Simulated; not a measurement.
# Os2Au2, a composed functional: a self-consistent calculation at fixed positions

Program: an electronic-structure code (development build), plane waves with its own PAW datasets. The cell is a known structure type with other elements put in, at an estimated volume. It was generated, and needn't be a real material.

## Input

Lengths are in Å, energies in eV and positions fractional. Keys for the starting density, mixing and convergence are left out.

```yaml
crystal:
  lattice:
    - [4.285882, 0.0, 0.0]
    - [0.0, 4.285882, 0.0]
    - [0.0, 0.0, 3.497698]
  atoms:
    - { symbol: Os, position: [0.0, 0.5, 0.5] }
    - { symbol: Os, position: [0.5, 0.0, 0.5] }
    - { symbol: Au, position: [0.0, 0.0, 0.0] }
    - { symbol: Au, position: [0.5, 0.5, 0.0] }
kpoints:
  mp_grid: { grid: [3, 3, 4], shift: [0, 0, 0] }
magnetization:
  spin_polarized: false
scf:
  occupations: { method: fermi_dirac }
hamiltonian:
  pseudopotentials: { kind: paw }
  xc:
    exchange: pbe
    correlation: pbe
    exx: { coeff: 0.244, omega: 0.17 }
basis:
  ecutwfc: 420
```

## Result

The hybrid ran on the mesh above. Its free energy and density were then corrected to a 4×4×5 mesh, by adding the change that a PBE run showed between the two meshes.

- Free energy: -49071.6128 eV per cell, -12267.9032 eV per atom (its zero depends on the PAW datasets)
- Valence electrons: 70
- k-points at the start of the run: 9
- Spin: not polarised

Electrons near each atom are the smooth valence density's integral over a sphere (radii in Å: Os 1.40, Au 1.40). The spheres may overlap, only waves up to 11 Å⁻¹ are summed, and the values aren't ionic charges.

| Atom | Electrons |
|---|---|
| Os 1 | 14.64 |
| Os 2 | 14.64 |
| Au 3 | 18.10 |
| Au 4 | 18.10 |

Long-wave Fourier components of the smooth valence density, as its integral over the cell times exp(-iG·r), in electrons:

| h k l | d, Å | Re | Im |
|---|---|---|---|
| 0 0 1 | 3.498 | 5.56 | 0.00 |
| 1 1 0 | 3.031 | 5.36 | 0.00 |
| 1 -1 0 | 3.031 | 5.36 | 0.00 |
| 1 1 1 | 2.290 | 30.0 | 0.00 |
| 1 1 -1 | 2.290 | 30.0 | 0.00 |
| 1 -1 1 | 2.290 | 30.0 | 0.00 |
| 1 -1 -1 | 2.290 | 30.0 | 0.00 |
| 0 2 0 | 2.143 | 27.2 | 0.00 |
| 2 0 0 | 2.143 | 27.2 | 0.00 |
| 0 2 1 | 1.827 | 3.43 | 0.00 |
| 0 2 -1 | 1.827 | 3.43 | 0.00 |
| 2 0 1 | 1.827 | 3.43 | 0.00 |
| 2 0 -1 | 1.827 | 3.43 | 0.00 |
| 0 0 2 | 1.749 | 18.8 | 0.00 |

This state isn't known to be the ground state.
